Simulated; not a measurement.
# PrTe, PBE: a self-consistent calculation at fixed positions

Program: an electronic-structure code (development build), plane waves with its own PAW datasets. The cell matches entry 1541614 of the Crystallography Open Database, at 1.008 times its volume per atom.

## Input

Lengths are in Å, energies in eV and positions fractional. Keys for the starting density, mixing and convergence are left out.

```yaml
crystal:
  lattice:
    - [0.0, 3.169211, 3.169211]
    - [3.169211, 0.0, 3.169211]
    - [3.169211, 3.169211, 0.0]
  atoms:
    - { symbol: Pr, position: [0.0, 0.0, 0.0] }
    - { symbol: Te, position: [0.5, 0.5, 0.5] }
kpoints:
  mp_grid: { grid: [5, 5, 5], shift: [0.0, 0.0, 0.0] }
magnetization:
  spin_polarized: false
scf:
  occupations: { method: gaussian, width: 0.0447 }
  lower_state_search: "off"
hamiltonian:
  pseudopotentials: { kind: paw }
  xc: pbe
basis:
  ecutwfc: 420
```

## Result

- Free energy: -13916.6618 eV per cell, -6958.3309 eV per atom (its zero depends on the PAW datasets)
- Energy extrapolated to zero smearing: -13916.6474 eV per cell
- Valence electrons: 29
- k-points at the start of the run: 10
- Spin: not polarised

Electrons near each atom are the smooth valence density's integral over a sphere (radii in Å: Pr 1.40, Te 1.40). The spheres may overlap, only waves up to 11 Å⁻¹ are summed, and the values aren't ionic charges.

| Atom | Electrons |
|---|---|
| Pr 1 | 10.42 |
| Te 2 | 14.26 |

Long-wave Fourier components of the smooth valence density, as its integral over the cell times exp(-iG·r), in electrons:

| h k l | d, Å | Re | Im |
|---|---|---|---|
| 0 0 1 | 3.659 | -3.86 | 0.00 |
| 0 1 0 | 3.659 | -3.86 | 0.00 |
| 1 0 0 | 3.659 | -3.86 | 0.00 |
| 1 1 1 | 3.659 | -3.86 | 0.00 |
| 0 1 1 | 3.169 | 15.8 | 0.00 |
| 1 0 1 | 3.169 | 15.8 | 0.00 |
| 1 1 0 | 3.169 | 15.8 | 0.00 |
| 0 1 -1 | 2.241 | 10.3 | 0.00 |
| 1 0 -1 | 2.241 | 10.3 | 0.00 |
| 1 1 2 | 2.241 | 10.3 | 0.00 |
| 1 2 1 | 2.241 | 10.3 | 0.00 |
| 1 -1 0 | 2.241 | 10.3 | 0.00 |
| 2 1 1 | 2.241 | 10.3 | 0.00 |
| 0 1 2 | 1.911 | -3.41 | 0.00 |

This state isn't known to be the ground state.
